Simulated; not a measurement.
# Te2OsYb6, PBE +U: a self-consistent calculation at fixed positions

Program: an electronic-structure code (development build), plane waves with its own PAW datasets. The cell is a known structure type with other elements put in, then strained and with its atoms displaced. It was generated, and needn't be a real material.

## Input

Lengths are in Å, energies in eV and positions fractional. Keys for the starting density, mixing and convergence are left out.

```yaml
crystal:
  lattice:
    - [7.956572, 0.08253, -0.04369]
    - [-3.906813, 6.892215, -0.056331]
    - [-0.022134, -0.045732, 3.962875]
  atoms:
    - { symbol: Te, position: [0.317326, 0.660037, 0.987589] }
    - { symbol: Te, position: [0.670517, 0.332785, 0.991268] }
    - { symbol: Os, position: [0.999484, 0.013935, 0.504507] }
    - { symbol: Yb, position: [0.615237, 0.002361, 0.48738] }
    - { symbol: Yb, position: [0.399784, 0.394452, 0.479484] }
    - { symbol: Yb, position: [0.99991, 0.613289, 0.517558] }
    - { symbol: Yb, position: [0.257585, 0.009168, 0.001607] }
    - { symbol: Yb, position: [0.769329, 0.77021, 0.963278] }
    - { symbol: Yb, position: [0.997279, 0.245027, 0.996971] }
kpoints:
  mp_grid: { grid: [3, 3, 5], shift: [0.0, 0.5, 0.0] }
magnetization:
  spin_polarized: true
scf:
  occupations: { method: fermi_dirac }
hamiltonian:
  pseudopotentials: { kind: paw }
  xc: pbe
  hubbard:
    projectors: all-electron-ortho-atomic
    sites:
      - { species: Os, l: d, u_eff: 3.63 }
      - { species: Yb, l: f, u_eff: 6.19 }
basis:
  ecutwfc: 420
```

## Result

- Free energy: -108112.4092 eV per cell, -12012.4899 eV per atom (its zero depends on the PAW datasets)
- Energy extrapolated to zero smearing: -108112.3071 eV per cell
- Valence electrons: 192
- k-points at the start of the run: 23
- Spin: collinear, with every site's spin moment under 0.01 μB

Electrons near each atom are the smooth valence density's integral over a sphere (radii in Å: Te 1.40, Os 1.40, Yb 1.40). The spheres may overlap, only waves up to 11 Å⁻¹ are summed, and the values aren't ionic charges.

| Atom | Electrons |
|---|---|
| Te 1 | 14.33 |
| Te 2 | 14.35 |
| Os 3 | 15.07 |
| Yb 4 | 22.23 |
| Yb 5 | 22.20 |
| Yb 6 | 22.22 |
| Yb 7 | 22.33 |
| Yb 8 | 22.38 |
| Yb 9 | 22.43 |

Long-wave Fourier components of the smooth valence density, as its integral over the cell times exp(-iG·r), in electrons:

| h k l | d, Å | Re | Im |
|---|---|---|---|
| 1 0 0 | 6.961 | 13.3 | 1.44 |
| 0 1 0 | 6.931 | 13.2 | -2.55 |
| 1 -1 0 | 6.839 | 10.3 | 0.42 |
| 1 1 0 | 4.032 | -7.97 | 10.7 |
| 2 -1 0 | 3.978 | -9.69 | -0.89 |
| 0 0 1 | 3.962 | 11.2 | 4.53 |
| 1 -2 0 | 3.961 | -6.94 | 8.05 |
| 2 0 0 | 3.481 | 5.96 | 5.02 |
| 1 0 -1 | 3.474 | 13.5 | -7.47 |
| 0 1 -1 | 3.474 | 15.4 | -0.23 |
| 0 2 0 | 3.466 | 7.86 | -1.84 |
| 1 -1 1 | 3.431 | 6.61 | 0.48 |
| 1 -1 -1 | 3.425 | 3.90 | -1.35 |
| 2 -2 0 | 3.420 | 6.55 | 0.77 |

This state isn't known to be the ground state.
